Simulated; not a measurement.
# Br6Cr2Rb2, a composed functional: a self-consistent calculation at fixed positions

Program: an electronic-structure code (development build), plane waves with its own PAW datasets. The cell is a known structure type with other elements put in, then strained and with its atoms displaced. It was generated, and needn't be a real material.

## Input

Lengths are in Å, energies in eV and positions fractional. Keys for the starting density, mixing and convergence are left out.

```yaml
crystal:
  lattice:
    - [3.862935, 6.151122, -0.189087]
    - [-3.904119, 6.1749, -0.05608]
    - [-0.114041, -0.121363, 6.431333]
  atoms:
    - { symbol: Br, position: [0.151904, 0.693666, 0.237434] }
    - { symbol: Br, position: [0.323919, 0.855163, 0.761641] }
    - { symbol: Br, position: [0.162733, 0.175649, 0.274116] }
    - { symbol: Br, position: [0.869403, 0.270406, 0.759266] }
    - { symbol: Br, position: [0.672425, 0.173028, 0.282622] }
    - { symbol: Br, position: [0.856759, 0.837878, 0.790494] }
    - { symbol: Cr, position: [0.988232, 0.971141, 0.991493] }
    - { symbol: Cr, position: [0.993819, 0.972199, 0.489964] }
    - { symbol: Rb, position: [0.329476, 0.359179, 0.740425] }
    - { symbol: Rb, position: [0.658485, 0.67817, 0.195617] }
kpoints:
  mp_grid: { grid: [3, 3, 3], shift: [0.0, 0.0, 0.5] }
magnetization:
  spin_polarized: false
scf:
  occupations: { method: fermi_dirac }
  lower_state_search: "off"
hamiltonian:
  pseudopotentials: { kind: paw }
  xc: { exchange: slater, correlation: lda }
basis:
  ecutwfc: 420
```

## Result

- Free energy: -29156.6351 eV per cell, -2915.6635 eV per atom (its zero depends on the PAW datasets)
- Energy extrapolated to zero smearing: -29156.4087 eV per cell
- Valence electrons: 88
- k-points at the start of the run: 14
- Spin: not polarised

Electrons near each atom are the smooth valence density's integral over a sphere (radii in Å: Br 1.40, Cr 1.40, Rb 1.40). The spheres may overlap, only waves up to 11 Å⁻¹ are summed, and the values aren't ionic charges.

| Atom | Electrons |
|---|---|
| Br 1 | 6.16 |
| Br 2 | 6.05 |
| Br 3 | 6.03 |
| Br 4 | 6.12 |
| Br 5 | 6.07 |
| Br 6 | 6.43 |
| Cr 7 | 13.70 |
| Cr 8 | 13.17 |
| Rb 9 | 7.42 |
| Rb 10 | 7.42 |

Long-wave Fourier components of the smooth valence density, as its integral over the cell times exp(-iG·r), in electrons:

| h k l | d, Å | Re | Im |
|---|---|---|---|
| 0 1 0 | 6.590 | 26.4 | 4.18 |
| 1 0 0 | 6.546 | 26.5 | 0.11 |
| 0 0 1 | 6.425 | 2.60 | 0.21 |
| 1 1 0 | 6.160 | 25.5 | 6.60 |
| 1 0 -1 | 4.705 | -3.39 | 1.74 |
| 0 1 1 | 4.621 | 2.20 | 5.77 |
| 0 1 -1 | 4.580 | -3.73 | 4.57 |
| 1 1 -1 | 4.535 | 2.07 | -2.27 |
| 1 0 1 | 4.474 | 3.62 | 3.73 |
| 1 1 1 | 4.362 | -4.09 | 0.42 |
| 1 -1 0 | 3.882 | 24.6 | -0.58 |
| 1 2 0 | 3.641 | 22.0 | 5.25 |
| 2 1 0 | 3.619 | 22.5 | 7.25 |
| 1 -1 -1 | 3.375 | 3.70 | -0.32 |

This state isn't known to be the ground state.
